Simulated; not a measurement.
# Ge4Dy2, r2SCAN: a self-consistent calculation at fixed positions

Program: an electronic-structure code (development build), plane waves with its own PAW datasets. The cell is a known structure type with other elements put in, then strained and with its atoms displaced. It was generated, and needn't be a real material.

## Input

Lengths are in Å, energies in eV and positions fractional. Keys for the starting density, mixing and convergence are left out.

```yaml
crystal:
  lattice:
    - [4.073037, -0.04726, -0.016037]
    - [2.129903, -8.020288, -0.032229]
    - [0.015916, -0.01216, -3.994863]
  atoms:
    - { symbol: Ge, position: [0.728858, 0.463463, 0.79043] }
    - { symbol: Ge, position: [0.227454, 0.510234, 0.241835] }
    - { symbol: Dy, position: [0.119875, 0.812242, 0.787657] }
    - { symbol: Dy, position: [0.900466, 0.234798, 0.166767] }
    - { symbol: Ge, position: [0.474964, 0.100274, 0.748031] }
    - { symbol: Ge, position: [0.511616, 0.892671, 0.223418] }
kpoints:
  mp_grid: { grid: [5, 3, 5], shift: [0.5, 0.5, 0.5] }
magnetization:
  spin_polarized: false
scf:
  occupations: { method: fermi_dirac }
  lower_state_search: standard
hamiltonian:
  pseudopotentials: { kind: paw }
  xc: r2scan
basis:
  ecutwfc: 500
```

## Result

- Free energy: -38440.0426 eV per cell, -6406.6738 eV per atom (its zero depends on the PAW datasets)
- Energy extrapolated to zero smearing: -38439.7822 eV per cell
- Valence electrons: 96
- k-points at the start of the run: 38
- Spin: not polarised

Electrons near each atom are the smooth valence density's integral over a sphere (radii in Å: Ge 1.40, Dy 1.40). The spheres may overlap, only waves up to 11 Å⁻¹ are summed, and the values aren't ionic charges.

| Atom | Electrons |
|---|---|
| Ge 1 | 13.01 |
| Ge 2 | 12.84 |
| Dy 3 | 17.91 |
| Dy 4 | 18.06 |
| Ge 5 | 13.03 |
| Ge 6 | 13.09 |

Long-wave Fourier components of the smooth valence density, as its integral over the cell times exp(-iG·r), in electrons:

| h k l | d, Å | Re | Im |
|---|---|---|---|
| 0 1 0 | 7.995 | 3.75 | -3.01 |
| 0 2 0 | 3.998 | 1.49 | 11.5 |
| 0 0 1 | 3.995 | 16.2 | 1.36 |
| 1 1 0 | 3.968 | 7.52 | -5.64 |
| 1 0 0 | 3.924 | 1.03 | -2.38 |
| 0 1 1 | 3.582 | -8.77 | 1.71 |
| 0 1 -1 | 3.565 | 8.87 | -8.46 |
| 1 2 0 | 3.273 | -22.7 | 1.25 |
| 1 -1 0 | 3.200 | -28.8 | -1.40 |
| 0 2 1 | 2.834 | -2.59 | 5.18 |
| 1 1 1 | 2.828 | 1.77 | 0.93 |
| 0 2 -1 | 2.817 | -7.55 | 1.92 |
| 1 0 1 | 2.808 | 3.26 | 1.13 |
| 1 1 -1 | 2.803 | 10.5 | -13.0 |

This state isn't known to be the ground state.
